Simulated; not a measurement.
# Be2K2F8Pb, PBE: a self-consistent calculation at fixed positions

Program: an electronic-structure code (development build), plane waves with its own PAW datasets. The cell is strained, with displaced atoms. It was generated, and needn't be a real material.

## Input

Lengths are in Å, energies in eV and positions fractional. Keys for the starting density, mixing and convergence are left out.

```yaml
crystal:
  lattice:
    - [5.446758, 0.034756, 0.051183]
    - [-2.693279, 4.718341, 0.101066]
    - [-2.64923, 1.744397, 6.770635]
  atoms:
    - { symbol: Be, position: [0.414915, 0.601986, 0.22504] }
    - { symbol: Be, position: [0.590611, 0.418871, 0.785209] }
    - { symbol: K, position: [0.225328, 0.797971, 0.622874] }
    - { symbol: K, position: [0.787748, 0.214914, 0.385313] }
    - { symbol: F, position: [0.356795, 0.680553, 0.987058] }
    - { symbol: F, position: [0.659572, 0.334864, 0.009018] }
    - { symbol: Pb, position: [0.013658, 0.020222, 0.998002] }
    - { symbol: F, position: [0.274567, 0.73818, 0.293507] }
    - { symbol: F, position: [0.270985, 0.243342, 0.30351] }
    - { symbol: F, position: [0.731523, 0.712619, 0.303346] }
    - { symbol: F, position: [0.72802, 0.274398, 0.71531] }
    - { symbol: F, position: [0.280297, 0.278695, 0.707761] }
    - { symbol: F, position: [0.735254, 0.762877, 0.709875] }
kpoints:
  mp_grid: { grid: [4, 4, 3], shift: [0.5, 0.5, 0.5] }
magnetization:
  spin_polarized: false
scf:
  occupations: { method: fermi_dirac }
  lower_state_search: "off"
hamiltonian:
  pseudopotentials: { kind: paw }
  xc: pbe
basis:
  ecutwfc: 420
```

## Result

- Free energy: -21650.3533 eV per cell, -1665.4118 eV per atom (its zero depends on the PAW datasets)
- Energy extrapolated to zero smearing: -21650.3533 eV per cell
- Valence electrons: 92
- k-points at the start of the run: 24
- Spin: not polarised

Electrons near each atom are the smooth valence density's integral over a sphere (radii in Å: Be 1.31, K 1.40, F 0.96, Pb 1.40). The spheres may overlap, only waves up to 11 Å⁻¹ are summed, and the values aren't ionic charges.

| Atom | Electrons |
|---|---|
| Be 1 | 5.32 |
| Be 2 | 6.10 |
| K 3 | 7.88 |
| K 4 | 7.87 |
| F 5 | 6.74 |
| F 6 | 6.77 |
| Pb 7 | 11.66 |
| F 8 | 6.75 |
| F 9 | 6.74 |
| F 10 | 6.78 |
| F 11 | 6.75 |
| F 12 | 6.79 |
| F 13 | 6.76 |

Long-wave Fourier components of the smooth valence density, as its integral over the cell times exp(-iG·r), in electrons:

| h k l | d, Å | Re | Im |
|---|---|---|---|
| 0 0 1 | 6.746 | 3.29 | 0.98 |
| 1 0 0 | 4.664 | -1.70 | -0.43 |
| 1 -1 -1 | 4.585 | 3.53 | 0.41 |
| 0 1 0 | 4.552 | 2.54 | -1.05 |
| 0 1 1 | 4.376 | 5.57 | -0.40 |
| 1 -1 0 | 4.242 | 5.95 | -0.76 |
| 1 0 -1 | 4.226 | 5.39 | 0.29 |
| 1 0 1 | 3.537 | -2.75 | -0.53 |
| 1 -1 -2 | 3.460 | -1.52 | 0.39 |
| 0 0 2 | 3.373 | -10.0 | 2.59 |
| 0 1 -1 | 3.366 | -2.34 | -1.16 |
| 0 1 2 | 3.160 | 9.72 | -1.74 |
| 1 -1 1 | 3.050 | 9.17 | 0.68 |
| 1 0 -2 | 3.016 | 9.66 | -0.35 |

This state isn't known to be the ground state.
